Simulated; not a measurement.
# Sr2RuO4, PBE: a self-consistent calculation at fixed positions

Program: an electronic-structure code (development build), plane waves with its own PAW datasets. The cell is disordered. It was generated, and needn't be a real material.

## Input

Lengths are in Å, energies in eV and positions fractional. Keys for the starting density, mixing and convergence are left out.

```yaml
crystal:
  lattice:
    - [4.191776, -0.795687, -0.509236]
    - [2.845923, 4.490378, -0.698255]
    - [-0.435854, -0.134604, 4.662051]
  atoms:
    - { symbol: Sr, position: [0.480016, 0.45756, 0.133653] }
    - { symbol: Sr, position: [0.765808, 0.729696, 0.750212] }
    - { symbol: Ru, position: [0.965676, 0.961868, 0.342352] }
    - { symbol: O, position: [0.003525, 0.08915, 0.890209] }
    - { symbol: O, position: [0.517608, 0.251338, 0.560536] }
    - { symbol: O, position: [0.124587, 0.298052, 0.370903] }
    - { symbol: O, position: [0.216132, 0.227818, 0.712111] }
kpoints:
  mp_grid: { grid: [5, 4, 4], shift: [0.5, 0.5, 0.0] }
magnetization:
  spin_polarized: false
scf:
  occupations: { method: fermi_dirac }
  lower_state_search: "off"
hamiltonian:
  pseudopotentials: { kind: paw }
  xc: pbe
basis:
  ecutwfc: 420
```

## Result

- Free energy: -15225.3023 eV per cell, -2175.0432 eV per atom (its zero depends on the PAW datasets)
- Energy extrapolated to zero smearing: -15225.2161 eV per cell
- Valence electrons: 60
- k-points at the start of the run: 40
- Spin: not polarised

Electrons near each atom are the smooth valence density's integral over a sphere (radii in Å: Sr 1.40, Ru 1.40, O 0.95). The spheres may overlap, only waves up to 11 Å⁻¹ are summed, and the values aren't ionic charges.

| Atom | Electrons |
|---|---|
| Sr 1 | 8.28 |
| Sr 2 | 8.22 |
| Ru 3 | 15.05 |
| O 4 | 5.49 |
| O 5 | 5.58 |
| O 6 | 5.57 |
| O 7 | 5.59 |

Long-wave Fourier components of the smooth valence density, as its integral over the cell times exp(-iG·r), in electrons:

| h k l | d, Å | Re | Im |
|---|---|---|---|
| 0 1 0 | 4.915 | 8.69 | -10.2 |
| 0 0 1 | 4.542 | -7.92 | -2.46 |
| 1 0 0 | 3.939 | 10.8 | -0.01 |
| 1 1 0 | 3.792 | 5.74 | 5.44 |
| 0 1 -1 | 3.595 | -5.73 | 5.57 |
| 1 1 -1 | 3.334 | -1.17 | 9.64 |
| 1 0 -1 | 3.206 | -1.63 | 5.35 |
| 0 1 1 | 3.126 | -3.93 | 2.69 |
| 1 0 1 | 2.789 | -4.08 | -3.01 |
| 1 -1 0 | 2.652 | 24.9 | 0.17 |
| 1 1 1 | 2.616 | 7.75 | -16.3 |
| 1 2 0 | 2.520 | 6.80 | 2.30 |
| 1 2 -1 | 2.459 | -14.4 | -8.46 |
| 0 2 0 | 2.458 | -2.04 | 2.44 |

This state isn't known to be the ground state.
